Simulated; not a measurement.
# Mo6ZrBr8, a composed functional: a self-consistent calculation at fixed positions

Program: an electronic-structure code (development build), plane waves with its own PAW datasets. The cell is a known structure type with other elements put in, then strained and with its atoms displaced. It was generated, and needn't be a real material.

## Input

Lengths are in Å, energies in eV and positions fractional. Keys for the starting density, mixing and convergence are left out.

```yaml
crystal:
  lattice:
    - [4.963318, 2.864996, 4.048081]
    - [-4.962617, 2.864169, 4.047808]
    - [-0.000366, -5.726999, 4.046412]
  atoms:
    - { symbol: Mo, position: [0.427813, 0.562899, 0.246039] }
    - { symbol: Mo, position: [0.227462, 0.446194, 0.5212] }
    - { symbol: Mo, position: [0.624035, 0.19905, 0.408474] }
    - { symbol: Mo, position: [0.596147, 0.474714, 0.744062] }
    - { symbol: Mo, position: [0.745375, 0.611027, 0.426694] }
    - { symbol: Mo, position: [0.425679, 0.77662, 0.618246] }
    - { symbol: Zr, position: [0.000486, 0.00809, 0.955001] }
    - { symbol: Br, position: [0.764729, 0.374017, 0.122414] }
    - { symbol: Br, position: [0.119077, 0.720025, 0.371836] }
    - { symbol: Br, position: [0.334643, 0.101105, 0.716886] }
    - { symbol: Br, position: [0.200233, 0.593137, 0.899607] }
    - { symbol: Br, position: [0.851357, 0.257429, 0.650363] }
    - { symbol: Br, position: [0.604727, 0.89014, 0.290179] }
    - { symbol: Br, position: [0.216501, 0.211169, 0.20308] }
    - { symbol: Br, position: [0.800555, 0.717119, 0.813306] }
kpoints:
  mp_grid: { grid: [3, 3, 3], shift: [0.0, 0.0, 0.0] }
magnetization:
  spin_polarized: false
scf:
  occupations: { method: methfessel_paxton, width: 0.2201 }
  lower_state_search: "off"
hamiltonian:
  pseudopotentials: { kind: paw }
  xc:
    exchange: { pbe: { weight: 1.0, kappa: 0.847, mu: 0.1753 } }
    correlation: lda
basis:
  ecutwfc: 420
```

## Result

- Free energy: -56425.3792 eV per cell, -3761.6919 eV per atom (its zero depends on the PAW datasets)
- Energy extrapolated to zero smearing: -56425.3752 eV per cell
- Valence electrons: 152
- k-points at the start of the run: 14
- Spin: not polarised

Electrons near each atom are the smooth valence density's integral over a sphere (radii in Å: Mo 1.40, Zr 1.40, Br 1.40). The spheres may overlap, only waves up to 11 Å⁻¹ are summed, and the values aren't ionic charges.

| Atom | Electrons |
|---|---|
| Mo 1 | 12.74 |
| Mo 2 | 12.78 |
| Mo 3 | 12.83 |
| Mo 4 | 12.95 |
| Mo 5 | 12.85 |
| Mo 6 | 12.72 |
| Zr 7 | 9.93 |
| Br 8 | 6.22 |
| Br 9 | 6.42 |
| Br 10 | 6.24 |
| Br 11 | 6.14 |
| Br 12 | 6.42 |
| Br 13 | 6.55 |
| Br 14 | 6.18 |
| Br 15 | 6.45 |

Long-wave Fourier components of the smooth valence density, as its integral over the cell times exp(-iG·r), in electrons:

| h k l | d, Å | Re | Im |
|---|---|---|---|
| 1 0 0 | 7.016 | -24.1 | 4.16 |
| 0 1 0 | 7.015 | -29.7 | 5.80 |
| 0 0 1 | 7.012 | -30.6 | 0.36 |
| 1 -1 0 | 4.963 | 10.2 | 4.54 |
| 1 0 -1 | 4.961 | 19.7 | -5.47 |
| 0 1 -1 | 4.961 | 18.7 | -4.79 |
| 1 1 0 | 4.959 | 18.2 | -5.88 |
| 0 1 1 | 4.958 | 12.4 | -0.68 |
| 1 0 1 | 4.958 | 22.6 | 1.33 |
| 1 -1 -1 | 4.051 | 8.70 | -6.38 |
| 1 -1 1 | 4.051 | 17.8 | -3.24 |
| 1 1 -1 | 4.050 | -1.26 | -5.22 |
| 1 1 1 | 4.047 | 20.4 | 0.45 |
| 2 0 0 | 3.508 | -10.9 | -7.51 |

This state isn't known to be the ground state.
